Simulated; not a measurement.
# Sn4Ga2Nb10, r2SCAN: a self-consistent calculation at fixed positions

Program: an electronic-structure code (development build), plane waves with its own PAW datasets. The cell matches entry 2020043 of the Crystallography Open Database, at 1.030 times its volume per atom.

## Input

Lengths are in Å, energies in eV and positions fractional. Keys for the starting density, mixing and convergence are left out.

```yaml
crystal:
  lattice:
    - [0.0, 0.0, 5.22801]
    - [5.345153, -5.345153, 2.614005]
    - [5.345153, 5.345153, -2.614005]
  atoms:
    - { symbol: Sn, position: [0.668, 0.5, 0.836] }
    - { symbol: Sn, position: [0.168, 0.164, 0.5] }
    - { symbol: Sn, position: [0.332, 0.5, 0.164] }
    - { symbol: Sn, position: [0.832, 0.836, 0.5] }
    - { symbol: Ga, position: [0.25, 0.0, 0.0] }
    - { symbol: Ga, position: [0.75, 0.0, 0.0] }
    - { symbol: Nb, position: [0.75, 0.5, 0.5] }
    - { symbol: Nb, position: [0.25, 0.5, 0.5] }
    - { symbol: Nb, position: [0.2204, 0.852, 0.2928] }
    - { symbol: Nb, position: [0.0724, 0.7072, 0.852] }
    - { symbol: Nb, position: [0.7796, 0.148, 0.7072] }
    - { symbol: Nb, position: [0.9276, 0.2928, 0.148] }
    - { symbol: Nb, position: [0.2796, 0.2928, 0.852] }
    - { symbol: Nb, position: [0.4276, 0.852, 0.7072] }
    - { symbol: Nb, position: [0.7204, 0.7072, 0.148] }
    - { symbol: Nb, position: [0.5724, 0.148, 0.2928] }
kpoints:
  mp_grid: { grid: [4, 3, 3], shift: [0.0, 0.0, 0.0] }
magnetization:
  spin_polarized: false
scf:
  occupations: { method: fermi_dirac }
  lower_state_search: "off"
hamiltonian:
  pseudopotentials: { kind: paw }
  xc: r2scan
basis:
  ecutwfc: 500
```

## Result

- Free energy: -77376.3101 eV per cell, -4836.0194 eV per atom (its zero depends on the PAW datasets)
- Energy extrapolated to zero smearing: -77376.1279 eV per cell
- Valence electrons: 212
- k-points at the start of the run: 14
- Spin: not polarised

Electrons near each atom are the smooth valence density's integral over a sphere (radii in Å: Sn 1.40, Ga 1.40, Nb 1.40). The spheres may overlap, only waves up to 11 Å⁻¹ are summed, and the values aren't ionic charges.

| Atom | Electrons |
|---|---|
| Sn 1 | 12.64 |
| Sn 2 | 12.64 |
| Sn 3 | 12.64 |
| Sn 4 | 12.64 |
| Ga 5 | 12.46 |
| Ga 6 | 12.46 |
| Nb 7 | 11.45 |
| Nb 8 | 11.45 |
| Nb 9 | 11.22 |
| Nb 10 | 11.22 |
| Nb 11 | 11.22 |
| Nb 12 | 11.22 |
| Nb 13 | 11.22 |
| Nb 14 | 11.22 |
| Nb 15 | 11.22 |
| Nb 16 | 11.22 |

Long-wave Fourier components of the smooth valence density, as its integral over the cell times exp(-iG·r), in electrons:

| h k l | d, Å | Re | Im |
|---|---|---|---|
| 0 0 1 | 7.559 | 4.21 | 0.00 |
| 0 1 0 | 7.559 | 4.21 | 0.00 |
| 0 1 1 | 5.345 | 6.77 | 0.00 |
| 0 1 -1 | 5.345 | 6.77 | 0.00 |
| 0 0 2 | 3.780 | 8.83 | 0.00 |
| 0 2 0 | 3.780 | 8.83 | 0.00 |
| 1 0 1 | 3.528 | -8.10 | 0.00 |
| 1 0 -2 | 3.528 | 8.10 | 0.00 |
| 1 1 1 | 3.528 | 8.09 | 0.00 |
| 1 1 -2 | 3.528 | -8.09 | 0.00 |
| 1 2 0 | 3.528 | -8.10 | 0.00 |
| 1 2 -1 | 3.528 | 8.09 | 0.00 |
| 1 -1 0 | 3.528 | 8.10 | 0.00 |
| 1 -1 -1 | 3.528 | -8.09 | 0.00 |

This state isn't known to be the ground state.
